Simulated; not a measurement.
# Ni2S2Tl, PBE with spin-orbit coupling: a self-consistent calculation at fixed positions

Program: an electronic-structure code (development build), plane waves with its own PAW datasets. The cell is a known structure type with other elements put in, then strained and with its atoms displaced. It was generated, and needn't be a real material.

## Input

Lengths are in Å, energies in eV and positions fractional. Keys for the starting density, mixing and convergence are left out.

```yaml
crystal:
  lattice:
    - [0.011951, 3.819344, 0.029242]
    - [3.866217, 0.011951, -0.041793]
    - [2.011567, 1.864931, -6.300461]
  atoms:
    - { symbol: Ni, position: [0.748738, 0.266566, 0.486999], spin: 2, spin_axis: [0.29273, 0.27139, -0.91687] }
    - { symbol: Ni, position: [0.189821, 0.703701, 0.523613], spin: 2, spin_axis: [0.29273, 0.27139, -0.91687] }
    - { symbol: S, position: [0.341903, 0.369228, 0.272684] }
    - { symbol: S, position: [0.630144, 0.634612, 0.729473] }
    - { symbol: Tl, position: [0.023083, 0.034571, 0.99098] }
kpoints:
  mp_grid: { grid: [5, 5, 3], shift: [0.5, 0.5, 0.5] }
magnetization:
  noncollinear: true
  spin_orbit: true
scf:
  occupations: { method: fermi_dirac, width: 0.043 }
hamiltonian:
  pseudopotentials: { kind: paw_fr }
  xc: pbe
basis:
  ecutwfc: 420
```

## Result

- Free energy: -24965.0118 eV per cell, -4993.0024 eV per atom (its zero depends on the PAW datasets)
- Energy extrapolated to zero smearing: -24964.9938 eV per cell
- Valence electrons: 61
- k-points at the start of the run: 75
- Spin: spinor wavefunctions
- Total spin moment of the cell: about (0.1, -0.8, -1.3) μB

Electrons near each atom are the smooth valence density's integral over a sphere (radii in Å: Ni 1.38, S 1.32, Tl 1.40). The spheres may overlap, only waves up to 11 Å⁻¹ are summed, and the values aren't ionic charges. The spin moments are the program's own, under a smooth weight round each atom that overlaps its neighbours', so an atom can show some of a neighbour's spin and they needn't add up to the total.

| Atom | Electrons | Spin moment (x, y, z), μB |
|---|---|---|
| Ni 1 | 17.59 | 0.05, -0.31, -0.53 |
| Ni 2 | 17.64 | 0.05, -0.29, -0.48 |
| S 3 | 5.30 | 0.01, -0.06, -0.10 |
| S 4 | 5.37 | 0.01, -0.06, -0.10 |
| Tl 5 | 11.19 | 0.00, -0.01, -0.01 |

Long-wave Fourier components of the smooth valence density, as its integral over the cell times exp(-iG·r), in electrons:

| h k l | d, Å | Re | Im |
|---|---|---|---|
| 0 0 1 | 6.293 | -23.6 | 1.73 |
| 0 1 1 | 3.719 | 6.25 | -1.10 |
| 0 1 0 | 3.672 | -2.29 | -2.27 |
| 1 0 0 | 3.671 | 9.33 | -0.52 |
| 1 0 1 | 3.638 | 1.41 | -1.43 |
| 0 0 2 | 3.146 | 28.7 | -0.92 |
| 0 1 2 | 2.875 | 11.5 | -0.76 |
| 1 0 -1 | 2.846 | 2.73 | -2.69 |
| 0 1 -1 | 2.811 | 18.0 | -0.71 |
| 1 0 2 | 2.802 | 8.86 | -0.08 |
| 1 1 1 | 2.725 | -13.9 | -7.81 |
| 1 -1 0 | 2.708 | -15.3 | -1.70 |
| 1 -1 -1 | 2.512 | 29.2 | 3.27 |
| 1 1 2 | 2.505 | 28.8 | 3.94 |

This state isn't known to be the ground state.
